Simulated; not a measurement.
# CsCrCl3, a composed functional: a self-consistent calculation at fixed positions

Program: an electronic-structure code (development build), plane waves with its own PAW datasets. The cell is a known structure type with other elements put in, at an estimated volume. It was generated, and needn't be a real material.

## Input

Lengths are in Å, energies in eV and positions fractional. Keys for the starting density, mixing and convergence are left out.

```yaml
crystal:
  lattice:
    - [5.11196684, 0.0, 0.0]
    - [0.0, 5.11196684, 0.0]
    - [0.0, 0.0, 5.11196684]
  atoms:
    - { symbol: Cs, position: [0.0, 0.0, 0.0] }
    - { symbol: Cr, position: [0.5, 0.5, 0.5], spin: 3.0 }
    - { symbol: Cl, position: [0.0, 0.5, 0.5] }
    - { symbol: Cl, position: [0.5, 0.0, 0.5] }
    - { symbol: Cl, position: [0.5, 0.5, 0.0] }
kpoints:
  mp_grid: { grid: [2, 2, 2], shift: [0, 0, 0] }
magnetization:
  spin_polarized: true
scf:
  occupations: { method: fermi_dirac }
hamiltonian:
  pseudopotentials: { kind: paw }
  xc:
    exchange: hjs_pbesol
    correlation: pbesol
    exx: { coeff: 0.285, omega: 0.165 }
basis:
  ecutwfc: 420
```

## Result

The hybrid ran on the mesh above. Its free energy and density were then corrected to a 4×4×4 mesh, by adding the change that a PBEsol run showed between the two meshes.

- Free energy: -12186.8466 eV per cell, -2437.3693 eV per atom (its zero depends on the PAW datasets)
- Valence electrons: 44
- Spin: collinear
- Total spin moment of the cell: about 4.0 μB

Electrons near each atom are the smooth valence density's integral over a sphere (radii in Å: Cs 1.40, Cr 1.40, Cl 1.28). The spheres may overlap, only waves up to 11 Å⁻¹ are summed, and the values aren't ionic charges. The spin moments are the program's own, from other spheres that don't overlap.

| Atom | Electrons | Spin moment, μB |
|---|---|---|
| Cs 1 | 6.69 | 0.00 |
| Cr 2 | 12.82 | 3.64 |
| Cl 3 | 6.25 | -0.02 |
| Cl 4 | 6.24 | -0.02 |
| Cl 5 | 6.24 | -0.02 |

Long-wave Fourier components of the smooth valence density, as its integral over the cell times exp(-iG·r), in electrons:

| h k l | d, Å | Re | Im |
|---|---|---|---|
| 0 0 1 | 5.112 | -11.4 | 0.00 |
| 0 1 0 | 5.112 | -11.4 | 0.00 |
| 1 0 0 | 5.112 | -11.4 | 0.00 |
| 0 1 1 | 3.615 | 9.98 | 0.00 |
| 0 1 -1 | 3.615 | 9.98 | 0.00 |
| 1 0 1 | 3.615 | 9.95 | 0.00 |
| 1 0 -1 | 3.615 | 9.95 | 0.00 |
| 1 1 0 | 3.615 | 9.95 | 0.00 |
| 1 -1 0 | 3.615 | 9.95 | 0.00 |
| 1 1 1 | 2.951 | 3.97 | 0.00 |
| 1 1 -1 | 2.951 | 3.97 | 0.00 |
| 1 -1 1 | 2.951 | 3.97 | 0.00 |
| 1 -1 -1 | 2.951 | 3.97 | 0.00 |
| 0 0 2 | 2.556 | 18.4 | 0.00 |

This state isn't known to be the ground state.
